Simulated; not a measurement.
# In2F2S4, PBEsol: a self-consistent calculation at fixed positions

Program: an electronic-structure code (development build), plane waves with its own PAW datasets. The cell is a known structure type with other elements put in, at an estimated volume, with no exact symmetry. It was generated, and needn't be a real material.

## Input

Lengths are in Å, energies in eV and positions fractional. Keys for the starting density, mixing and convergence are left out.

```yaml
crystal:
  lattice:
    - [-0.08139265, 5.60557261, -0.03612195]
    - [5.62614657, -0.08139265, -0.03654111]
    - [2.80738812, 2.79669944, -5.38305646]
  atoms:
    - { symbol: In, position: [0.482859, 0.50246, 0.043215] }
    - { symbol: In, position: [0.243951, 0.78513, 0.513516] }
    - { symbol: F, position: [0.008192, 0.969783, 0.983848] }
    - { symbol: F, position: [0.772974, 0.277462, 0.507736] }
    - { symbol: S, position: [0.380504, 0.386281, 0.696506] }
    - { symbol: S, position: [0.628657, 0.067725, 0.299107] }
    - { symbol: S, position: [0.940716, 0.920921, 0.696387] }
    - { symbol: S, position: [0.173172, 0.639014, 0.233878] }
kpoints:
  mp_grid: { grid: [4, 4, 4], shift: [0.0, 0.0, 0.5] }
magnetization:
  spin_polarized: false
scf:
  occupations: { method: gaussian, width: 0.0797 }
  lower_state_search: "off"
hamiltonian:
  pseudopotentials: { kind: paw }
  xc: pbesol
basis:
  ecutwfc: 420
```

## Result

- Free energy: -16182.5335 eV per cell, -2022.8167 eV per atom (its zero depends on the PAW datasets)
- Energy extrapolated to zero smearing: -16182.5183 eV per cell
- Valence electrons: 64
- k-points at the start of the run: 32
- Spin: not polarised

Electrons near each atom are the smooth valence density's integral over a sphere (radii in Å: In 1.40, F 0.96, S 1.32). The spheres may overlap, only waves up to 11 Å⁻¹ are summed, and the values aren't ionic charges.

| Atom | Electrons |
|---|---|
| In 1 | 11.64 |
| In 2 | 12.33 |
| F 3 | 6.52 |
| F 4 | 6.52 |
| S 5 | 5.02 |
| S 6 | 5.29 |
| S 7 | 5.42 |
| S 8 | 5.45 |

Long-wave Fourier components of the smooth valence density, as its integral over the cell times exp(-iG·r), in electrons:

| h k l | d, Å | Re | Im |
|---|---|---|---|
| 0 0 1 | 5.346 | -4.36 | -1.31 |
| 0 1 1 | 5.005 | -4.62 | 1.88 |
| 1 0 1 | 4.990 | -3.11 | 6.78 |
| 0 1 0 | 4.950 | -1.00 | 5.82 |
| 1 0 0 | 4.936 | -2.57 | -7.42 |
| 1 -1 0 | 4.029 | 0.23 | -0.93 |
| 1 1 1 | 3.913 | 0.69 | 3.91 |
| 1 -1 -1 | 3.217 | 22.4 | -6.66 |
| 1 -1 1 | 3.217 | 27.4 | 9.90 |
| 1 1 2 | 3.186 | 25.0 | -17.3 |
| 1 1 0 | 3.130 | 28.3 | 8.34 |
| 0 1 2 | 3.029 | 0.44 | 8.63 |
| 1 0 2 | 3.025 | -3.35 | 1.37 |
| 0 1 -1 | 2.993 | -4.54 | -2.57 |

This state isn't known to be the ground state.
